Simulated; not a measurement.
# Cl2, PBE: a self-consistent calculation at fixed positions

Program: an electronic-structure code (development build), plane waves with its own PAW datasets. The system is an isolated atom, molecule or cluster in a periodic box.

## Input

Lengths are in Å, energies in eV and positions fractional. Keys for the starting density, mixing and convergence are left out.

```yaml
crystal:
  lattice:
    - [9.076346, 0.0, 0.0]
    - [0.0, 9.661282, 0.0]
    - [0.0, 0.0, 9.058876]
  atoms:
    - { symbol: Cl, position: [0.454067, 0.393084, 0.430361] }
    - { symbol: Cl, position: [0.423457, 0.522111, 0.617132] }
kpoints:
  mp_grid: { grid: [1, 1, 1], shift: [0.0, 0.0, 0.0] }
magnetization:
  spin_polarized: false
scf:
  occupations: { method: fermi_dirac }
  lower_state_search: "off"
hamiltonian:
  pseudopotentials: { kind: paw }
  xc: pbe
basis:
  ecutwfc: 420
```

## Result

- Free energy: -2158.7837 eV per cell, -1079.3919 eV per atom (its zero depends on the PAW datasets)
- Energy extrapolated to zero smearing: -2158.7837 eV per cell
- Valence electrons: 14
- k-points at the start of the run: 1
- Spin: not polarised

Electrons near each atom are the smooth valence density's integral over a sphere (radii in Å: Cl 1.28). The spheres may overlap, only waves up to 11 Å⁻¹ are summed, and the values aren't ionic charges.

| Atom | Electrons |
|---|---|
| Cl 1 | 6.07 |
| Cl 2 | 6.07 |

Long-wave Fourier components of the smooth valence density, as its integral over the cell times exp(-iG·r), in electrons:

| h k l | d, Å | Re | Im |
|---|---|---|---|
| 0 1 0 | 9.661 | -11.6 | -3.16 |
| 1 0 0 | 9.076 | -11.9 | -4.81 |
| 0 0 1 | 9.059 | -10.7 | 1.60 |
| 1 1 0 | 6.615 | 9.07 | 6.91 |
| 1 -1 0 | 6.615 | 10.5 | 1.24 |
| 0 1 1 | 6.608 | 6.63 | 0.78 |
| 0 1 -1 | 6.608 | 10.7 | 4.74 |
| 1 0 1 | 6.412 | 10.2 | 2.45 |
| 1 0 -1 | 6.412 | 7.98 | 4.72 |
| 1 1 1 | 5.342 | -6.14 | -3.37 |
| 1 1 -1 | 5.342 | -7.37 | -7.59 |
| 1 -1 1 | 5.342 | -10.9 | 0.34 |
| 1 -1 -1 | 5.342 | -5.06 | -1.39 |
| 0 2 0 | 4.831 | 6.29 | 3.71 |

This state isn't known to be the ground state.
